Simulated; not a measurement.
# Ni2O2, PBE: a self-consistent calculation at fixed positions

Program: an electronic-structure code (development build), plane waves with its own PAW datasets. The cell is a known structure type with other elements put in, at an estimated volume, with no exact symmetry. It was generated, and needn't be a real material.

## Input

Lengths are in Å, energies in eV and positions fractional. Keys for the starting density, mixing and convergence are left out.

```yaml
crystal:
  lattice:
    - [0.023056, 4.276562, 4.094728]
    - [2.086057, -0.051668, 2.11056]
    - [2.07195, 2.18737, -0.037561]
  atoms:
    - { symbol: Ni, position: [0.0687925, 0.068388, 0.879006], spin: 1.4, spin_axis: [0.0, 0.0, 1.0] }
    - { symbol: O, position: [0.2111365, 0.56699, 0.572847] }
    - { symbol: Ni, position: [0.5687925, 0.068388, 0.879006], spin: 1.4, spin_axis: [0.86603, 0.0, -0.5] }
    - { symbol: O, position: [0.7111365, 0.56699, 0.572847] }
kpoints:
  mp_grid: { grid: [4, 7, 7], shift: [0.5, 0.0, 0.0] }
magnetization:
  noncollinear: true
  spin_orbit: false
scf:
  occupations: { method: fermi_dirac, width: 0.0919 }
hamiltonian:
  pseudopotentials: { kind: paw }
  xc: pbe
basis:
  ecutwfc: 420
```

## Result

The moments were held by a constraint that the input above leaves out: spin_locking {"lock_directions": true}.

- Free energy: -12809.8103 eV per cell, -3202.4526 eV per atom (its zero depends on the PAW datasets)
- Energy extrapolated to zero smearing: -12809.7520 eV per cell
- Valence electrons: 48
- k-points at the start of the run: 98
- Spin: spinor wavefunctions
- Total spin moment of the cell: about (0.6, 0.0, 0.4) μB

Electrons near each atom are the smooth valence density's integral over a sphere (radii in Å: Ni 1.38, O 0.95). The spheres may overlap, only waves up to 11 Å⁻¹ are summed, and the values aren't ionic charges. The spin moments are the program's own, under a smooth weight round each atom that overlaps its neighbours', so an atom can show some of a neighbour's spin and they needn't add up to the total.

| Atom | Electrons | Spin moment (x, y, z), μB |
|---|---|---|
| Ni 1 | 18.57 | 0.00, 0.00, 0.56 |
| O 2 | 5.79 | 0.03, 0.00, 0.20 |
| Ni 3 | 18.57 | 0.49, 0.00, -0.28 |
| O 4 | 5.79 | 0.19, 0.00, -0.07 |

Long-wave Fourier components of the smooth valence density, as its integral over the cell times exp(-iG·r), in electrons:

| h k l | d, Å | Re | Im |
|---|---|---|---|
| 0 1 0 | 2.494 | 15.3 | -7.10 |
| 0 0 1 | 2.471 | 10.8 | 20.2 |
| 2 1 1 | 2.417 | 13.8 | -9.44 |
| 2 0 0 | 2.399 | 8.91 | -21.7 |
| 2 0 1 | 2.187 | 29.0 | -2.13 |
| 2 1 0 | 2.096 | 12.3 | -20.6 |
| 0 1 1 | 2.073 | 24.5 | 2.23 |
| 0 1 -1 | 1.550 | 9.94 | -15.1 |
| 2 -1 0 | 1.505 | 16.5 | -3.81 |
| 2 1 2 | 1.504 | 17.8 | 0.84 |
| 2 2 1 | 1.483 | 11.4 | -15.5 |
| 4 1 1 | 1.479 | 6.08 | -14.9 |
| 2 0 -1 | 1.465 | 1.10 | -12.5 |
| 2 -1 1 | 1.326 | 10.2 | 3.09 |
